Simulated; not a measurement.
# H8S4, r2SCAN: a self-consistent calculation at fixed positions

Program: an electronic-structure code (development build), plane waves with its own PAW datasets. The cell is strained, with displaced atoms. It was generated, and needn't be a real material.

## Input

Lengths are in Å, energies in eV and positions fractional. Keys for the starting density, mixing and convergence are left out.

```yaml
crystal:
  lattice:
    - [-2.927952, 0.054222, 2.874159]
    - [3.001972, -5.988431, 2.839736]
    - [2.932754, 6.027657, 2.987404]
  atoms:
    - { symbol: H, position: [0.004203, 0.123924, 0.376679] }
    - { symbol: H, position: [0.980545, 0.631472, 0.879809] }
    - { symbol: H, position: [0.497995, 0.134911, 0.874609] }
    - { symbol: H, position: [0.499648, 0.624858, 0.370083] }
    - { symbol: H, position: [0.00178, 0.370409, 0.120713] }
    - { symbol: H, position: [0.012513, 0.876168, 0.628615] }
    - { symbol: H, position: [0.501908, 0.377618, 0.620315] }
    - { symbol: H, position: [0.500783, 0.880265, 0.122448] }
    - { symbol: S, position: [0.011644, 0.012475, 0.014088] }
    - { symbol: S, position: [0.983852, 0.506032, 0.505949] }
    - { symbol: S, position: [0.505727, 0.996878, 0.499894] }
    - { symbol: S, position: [0.490608, 0.494735, 0.996352] }
kpoints:
  mp_grid: { grid: [5, 3, 3], shift: [0.0, 0.5, 0.5] }
magnetization:
  spin_polarized: false
scf:
  occupations: { method: fermi_dirac }
  lower_state_search: "off"
hamiltonian:
  pseudopotentials: { kind: paw }
  xc: r2scan
basis:
  ecutwfc: 500
```

## Result

- Free energy: -3730.2863 eV per cell, -310.8572 eV per atom (its zero depends on the PAW datasets)
- Energy extrapolated to zero smearing: -3730.2358 eV per cell
- Valence electrons: 32
- k-points at the start of the run: 23
- Spin: not polarised

Electrons near each atom are the smooth valence density's integral over a sphere (radii in Å: H 0.66, S 1.32). The spheres may overlap, only waves up to 11 Å⁻¹ are summed, and the values aren't ionic charges.

| Atom | Electrons |
|---|---|
| H 1 | 0.36 |
| H 2 | 0.36 |
| H 3 | 0.36 |
| H 4 | 0.36 |
| H 5 | 0.36 |
| H 6 | 0.36 |
| H 7 | 0.36 |
| H 8 | 0.36 |
| S 9 | 4.79 |
| S 10 | 4.79 |
| S 11 | 4.79 |
| S 12 | 4.79 |

Long-wave Fourier components of the smooth valence density, as the integral over the cell of the density times exp(-iG·r), in electrons:

| h k l | d, Å | Re | Im |
|---|---|---|---|
| 0 0 1 | 6.868 | 0.03 | -0.15 |
| 0 1 0 | 6.806 | 0.01 | -0.32 |
| 0 1 -1 | 6.006 | 0.00 | -0.10 |
| 0 1 1 | 4.158 | -0.06 | -1.24 |
| 1 0 0 | 4.101 | -0.03 | 0.03 |
| 0 1 -2 | 3.622 | -0.04 | 0.28 |
| 0 2 -1 | 3.594 | -0.07 | 0.00 |
| 1 -1 0 | 3.560 | 0.13 | -0.33 |
| 1 0 -1 | 3.522 | 0.08 | -0.58 |
| 1 0 1 | 3.521 | -0.04 | -1.00 |
| 1 1 0 | 3.467 | -0.03 | -0.41 |
| 0 0 2 | 3.434 | 12.2 | -0.64 |
| 1 -1 1 | 3.429 | 12.3 | 0.04 |
| 0 2 0 | 3.403 | 11.9 | -0.38 |

This state isn't known to be the ground state.
